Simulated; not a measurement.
# TbSb, r2SCAN: a self-consistent calculation at fixed positions

Program: an electronic-structure code (development build), plane waves with its own PAW datasets. The cell is a known structure type with other elements put in, then strained and with its atoms displaced. It was generated, and needn't be a real material.

## Input

Lengths are in Å, energies in eV and positions fractional. Keys for the starting density, mixing and convergence are left out.

```yaml
crystal:
  lattice:
    - [-0.009918, 3.155641, 3.165835]
    - [3.141314, 0.004516, 3.151401]
    - [3.13209, 3.131983, 0.01374]
  atoms:
    - { symbol: Tb, position: [0.954097, 0.985902, 0.103688] }
    - { symbol: Sb, position: [0.434372, 0.496398, 0.556156] }
kpoints:
  mp_grid: { grid: [5, 5, 5], shift: [0.5, 0.0, 0.0] }
magnetization:
  spin_polarized: false
scf:
  occupations: { method: fermi_dirac }
  lower_state_search: standard
hamiltonian:
  pseudopotentials: { kind: paw }
  xc: r2scan
basis:
  ecutwfc: 500
```

## Result

- Free energy: -16452.9111 eV per cell, -8226.4556 eV per atom (its zero depends on the PAW datasets)
- Energy extrapolated to zero smearing: -16452.8715 eV per cell
- Valence electrons: 34
- k-points at the start of the run: 63
- Spin: not polarised

Electrons near each atom are the smooth valence density's integral over a sphere (radii in Å: Tb 1.40, Sb 1.40). The spheres may overlap, only waves up to 11 Å⁻¹ are summed, and the values aren't ionic charges.

| Atom | Electrons |
|---|---|
| Tb 1 | 16.72 |
| Sb 2 | 13.31 |

Long-wave Fourier components of the smooth valence density, as its integral over the cell times exp(-iG·r), in electrons:

| h k l | d, Å | Re | Im |
|---|---|---|---|
| 1 0 0 | 3.650 | 3.12 | -0.42 |
| 1 1 1 | 3.635 | 2.31 | -4.43 |
| 0 1 0 | 3.628 | 2.73 | 0.93 |
| 0 0 1 | 3.614 | 0.72 | -4.39 |
| 1 1 0 | 3.152 | 19.5 | 8.33 |
| 0 1 1 | 3.142 | 18.9 | -9.36 |
| 1 0 1 | 3.141 | 20.4 | -3.66 |
| 2 1 1 | 2.235 | 14.6 | 3.25 |
| 1 -1 0 | 2.228 | 14.7 | 4.24 |
| 1 0 -1 | 2.225 | 9.92 | 11.6 |
| 1 2 1 | 2.225 | 15.2 | -0.94 |
| 0 1 -1 | 2.215 | 12.5 | 8.29 |
| 1 1 2 | 2.215 | 11.5 | -8.72 |
| 2 1 0 | 1.905 | 2.09 | 0.38 |

This state isn't known to be the ground state.
